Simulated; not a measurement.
# Cd2Cl2O2H2Ge2Au2Y2, a composed functional: a self-consistent calculation at fixed positions

Program: an electronic-structure code (development build), plane waves with its own PAW datasets. The cell is a stack of two films. It was generated, and needn't be a real material.

## Input

Lengths are in Å, energies in eV and positions fractional. Keys for the starting density, mixing and convergence are left out.

```yaml
crystal:
  lattice:
    - [3.998819, -0.05552, -0.052755]
    - [1.951325, 3.517102, -0.071312]
    - [-0.225506, -0.221792, 17.164495]
  atoms:
    - { symbol: Cd, position: [0.910366, 0.377284, 0.384251] }
    - { symbol: Cd, position: [0.250842, 0.706753, 0.139122] }
    - { symbol: Cl, position: [0.916754, 0.392772, 0.056458] }
    - { symbol: Cl, position: [0.267542, 0.695415, 0.304965] }
    - { symbol: O, position: [0.544253, 0.031197, 0.429551] }
    - { symbol: O, position: [0.565782, 0.003982, 0.18408] }
    - { symbol: H, position: [0.572378, 0.02571, 0.378492] }
    - { symbol: H, position: [0.59454, 0.037757, 0.140244] }
    - { symbol: Ge, position: [0.78612, 0.636631, 0.944095] }
    - { symbol: Ge, position: [0.128948, 0.968265, 0.689826] }
    - { symbol: Au, position: [0.806403, 0.652741, 0.654905] }
    - { symbol: Au, position: [0.10699, 0.980222, 0.905216] }
    - { symbol: "Y", position: [0.449207, 0.285656, 0.536476] }
    - { symbol: "Y", position: [0.478523, 0.317961, 0.798676] }
kpoints:
  mp_grid: { grid: [5, 5, 1], shift: [0.0, 0.0, 0.0] }
magnetization:
  spin_polarized: false
scf:
  occupations: { method: fermi_dirac }
  lower_state_search: "off"
hamiltonian:
  pseudopotentials: { kind: paw }
  xc: { exchange: r2scan, correlation: pbe }
basis:
  ecutwfc: 500
```

## Result

- Free energy: -62520.8405 eV per cell, -4465.7743 eV per atom (its zero depends on the PAW datasets)
- Energy extrapolated to zero smearing: -62520.7831 eV per cell
- Valence electrons: 156
- k-points at the start of the run: 13
- Spin: not polarised

Electrons near each atom are the smooth valence density's integral over a sphere (radii in Å: Cd 1.40, Cl 1.28, O 0.95, H 0.66, Ge 1.40, Au 1.40, Y 1.40). The spheres may overlap, only waves up to 11 Å⁻¹ are summed, and the values aren't ionic charges.

| Atom | Electrons |
|---|---|
| Cd 1 | 18.67 |
| Cd 2 | 18.57 |
| Cl 3 | 6.40 |
| Cl 4 | 6.28 |
| O 5 | 6.03 |
| O 6 | 6.01 |
| H 7 | 1.32 |
| H 8 | 1.70 |
| Ge 9 | 13.46 |
| Ge 10 | 13.46 |
| Au 11 | 18.23 |
| Au 12 | 18.23 |
| Y 13 | 8.90 |
| Y 14 | 8.82 |

Long-wave Fourier components of the smooth valence density, as its integral over the cell times exp(-iG·r), in electrons:

| h k l | d, Å | Re | Im |
|---|---|---|---|
| 0 0 1 | 17.156 | 4.60 | 9.71 |
| 0 0 2 | 8.578 | -0.42 | 1.05 |
| 0 0 3 | 5.719 | 12.3 | -4.12 |
| 0 0 4 | 4.289 | -44.1 | 41.0 |
| 0 1 0 | 3.543 | -3.18 | 14.9 |
| 1 0 0 | 3.523 | 18.0 | -0.98 |
| 0 1 -1 | 3.488 | 7.62 | 9.17 |
| 1 0 -1 | 3.459 | 13.0 | -20.2 |
| 0 1 1 | 3.452 | 4.23 | 30.4 |
| 1 0 1 | 3.444 | -1.38 | -4.18 |
| 1 1 0 | 3.440 | 2.51 | -17.4 |
| 0 0 5 | 3.431 | -12.5 | 18.5 |
| 1 1 -1 | 3.397 | 13.1 | 1.04 |
| 1 1 1 | 3.350 | 20.0 | -4.80 |

This state isn't known to be the ground state.
